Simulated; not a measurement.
# CoRb2F6, LDA +U: a self-consistent calculation at fixed positions

Program: an electronic-structure code (development build), plane waves with its own PAW datasets. The cell is a known structure type with other elements put in, at an estimated volume. It was generated, and needn't be a real material.

## Input

Lengths are in Å, energies in eV and positions fractional. Keys for the starting density, mixing and convergence are left out.

```yaml
crystal:
  lattice:
    - [0.0, 4.23075046, 4.23075046]
    - [4.23075046, 0.0, 4.23075046]
    - [4.23075046, 4.23075046, 0.0]
  atoms:
    - { symbol: Co, position: [0.0, 0.0, 0.0], spin: 5.0 }
    - { symbol: Rb, position: [0.25, 0.25, 0.25] }
    - { symbol: Rb, position: [0.75, 0.75, 0.75] }
    - { symbol: F, position: [0.786739854, 0.213260146, 0.213260146] }
    - { symbol: F, position: [0.213260146, 0.786739854, 0.786739854] }
    - { symbol: F, position: [0.213260146, 0.786739854, 0.213260146] }
    - { symbol: F, position: [0.786739854, 0.213260146, 0.786739854] }
    - { symbol: F, position: [0.213260146, 0.213260146, 0.786739854] }
    - { symbol: F, position: [0.786739854, 0.786739854, 0.213260146] }
kpoints:
  mp_grid: { grid: [4, 4, 4], shift: [0.0, 0.0, 0.0] }
magnetization:
  spin_polarized: true
scf:
  occupations: { method: fermi_dirac, width: 0.066 }
hamiltonian:
  pseudopotentials: { kind: paw }
  xc: lda
  hubbard:
    projectors: all-electron-ortho-atomic
    sites: [{ species: Co, l: d, u_eff: 5.43 }]
basis:
  ecutwfc: 420
```

## Result

- Free energy: -16167.4637 eV per cell, -1796.3849 eV per atom (its zero depends on the PAW datasets)
- Energy extrapolated to zero smearing: -16167.4637 eV per cell
- Valence electrons: 77
- k-points at the start of the run: 36 (the crystal's symmetry wasn't imposed)
- Spin: collinear
- Total spin moment of the cell: about 1.0 μB

Electrons near each atom are the smooth valence density's integral over a sphere (radii in Å: Co 1.39, Rb 1.40, F 0.96). The spheres may overlap, only waves up to 11 Å⁻¹ are summed, and the values aren't ionic charges. The spin moments are the program's own, from other spheres that don't overlap.

| Atom | Electrons | Spin moment, μB |
|---|---|---|
| Co 1 | 18.68 | 0.95 |
| Rb 2 | 7.46 | 0.00 |
| Rb 3 | 7.46 | 0.00 |
| F 4 | 6.66 | -0.01 |
| F 5 | 6.66 | -0.01 |
| F 6 | 6.66 | -0.01 |
| F 7 | 6.66 | -0.01 |
| F 8 | 6.66 | -0.01 |
| F 9 | 6.66 | -0.01 |

Eigenvalues of the Hubbard occupation matrices (spin up; spin down):

- Co 1 3d: 0.50 0.50 1.00 1.00 1.00; 0.19 0.39 0.39 1.00 1.00

Long-wave Fourier components of the smooth valence density, as its integral over the cell times exp(-iG·r), in electrons:

| h k l | d, Å | Re | Im |
|---|---|---|---|
| 0 0 1 | 4.885 | 23.4 | 0.00 |
| 0 1 0 | 4.885 | 23.4 | 0.00 |
| 1 0 0 | 4.885 | 23.4 | 0.00 |
| 1 1 1 | 4.885 | 23.4 | 0.00 |
| 0 1 1 | 4.231 | 16.1 | 0.00 |
| 1 0 1 | 4.231 | 16.1 | 0.00 |
| 1 1 0 | 4.231 | 16.1 | 0.00 |
| 0 1 -1 | 2.992 | 11.9 | 0.00 |
| 1 0 -1 | 2.992 | 11.9 | 0.00 |
| 1 1 2 | 2.992 | 11.9 | 0.00 |
| 1 -1 0 | 2.992 | 11.9 | 0.00 |
| 1 2 1 | 2.992 | 11.9 | 0.00 |
| 2 1 1 | 2.992 | 11.9 | 0.00 |
| 0 1 2 | 2.551 | 9.36 | 0.00 |

This state isn't known to be the ground state.
